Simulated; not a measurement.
# PdCoO2, PBE +U with spin-orbit coupling: a self-consistent calculation at fixed positions

Program: an electronic-structure code (development build), plane waves with its own PAW datasets. The cell is strained, with displaced atoms. It was generated, and needn't be a real material.

## Input

Lengths are in Å, energies in eV and positions fractional. Keys for the starting density, mixing and convergence are left out.

```yaml
crystal:
  lattice:
    - [1.436111, 2.529836, -0.013269]
    - [-1.457763, 2.542337, -0.013662]
    - [0.00804, -1.723297, 5.971456]
  atoms:
    - { symbol: Pd, position: [0.916163, 0.054573, 0.954633], spin: 1, spin_axis: [0.49367, 0.86964, -0.00456] }
    - { symbol: Co, position: [0.494064, 0.576684, 0.486447], spin: 3, spin_axis: [0.49367, 0.86964, -0.00456] }
    - { symbol: O, position: [0.141586, 0.188583, 0.328542] }
    - { symbol: O, position: [0.993903, 0.871063, 0.631998] }
kpoints:
  mp_grid: { grid: [7, 7, 3], shift: [0.0, 0.5, 0.0] }
magnetization:
  noncollinear: true
  spin_orbit: true
scf:
  occupations: { method: fermi_dirac }
hamiltonian:
  pseudopotentials: { kind: paw_fr }
  xc: pbe
  hubbard:
    projectors: all-electron-ortho-atomic
    sites: [{ species: Co, l: d, u: 3.81, j: 0.92 }]
basis:
  ecutwfc: 420
```

## Result

- Free energy: -13231.5490 eV per cell, -3307.8872 eV per atom (its zero depends on the PAW datasets)
- Energy extrapolated to zero smearing: -13231.5238 eV per cell
- Valence electrons: 47
- k-points at the start of the run: 147
- Spin: spinor wavefunctions
- Total spin moment of the cell: about (0.1, -0.1, 0.0) μB

Electrons near each atom are the smooth valence density's integral over a sphere (radii in Å: Pd 1.40, Co 1.39, O 0.95). The spheres may overlap, only waves up to 11 Å⁻¹ are summed, and the values aren't ionic charges. The spin moments are the program's own, under a smooth weight round each atom that overlaps its neighbours', so an atom can show some of a neighbour's spin and they needn't add up to the total.

| Atom | Electrons | Spin moment (x, y, z), μB |
|---|---|---|
| Pd 1 | 17.21 | 0.01, -0.02, -0.01 |
| Co 2 | 18.23 | 0.07, -0.06, 0.02 |
| O 3 | 5.68 | 0.01, 0.01, 0.02 |
| O 4 | 5.87 | 0.03, -0.03, 0.00 |

Eigenvalues of the Hubbard occupation matrices (spin and orbital together):

- Co 2 3d: 0.28 0.32 0.39 0.40 0.97 0.97 0.98 0.98 0.99 0.99

Long-wave Fourier components of the smooth valence density, as its integral over the cell times exp(-iG·r), in electrons:

| h k l | d, Å | Re | Im |
|---|---|---|---|
| 0 0 1 | 5.962 | -6.51 | 2.33 |
| 0 0 2 | 2.981 | 19.2 | 7.68 |
| 1 1 -1 | 2.515 | 4.31 | 0.81 |
| 0 1 0 | 2.496 | 3.31 | 1.17 |
| 1 0 0 | 2.478 | 3.41 | 1.61 |
| 1 1 0 | 2.433 | 20.0 | -3.50 |
| 0 1 -1 | 2.432 | 19.6 | -12.3 |
| 1 0 -1 | 2.415 | 19.2 | 2.28 |
| 1 1 -2 | 2.216 | 12.1 | -4.17 |
| 0 1 1 | 2.192 | 11.2 | -4.04 |
| 1 0 1 | 2.180 | 10.2 | 9.08 |
| 0 1 -2 | 2.067 | -8.59 | 2.38 |
| 1 1 1 | 2.058 | -7.07 | 9.51 |
| 1 0 -2 | 2.057 | -5.36 | 3.76 |

This state isn't known to be the ground state.
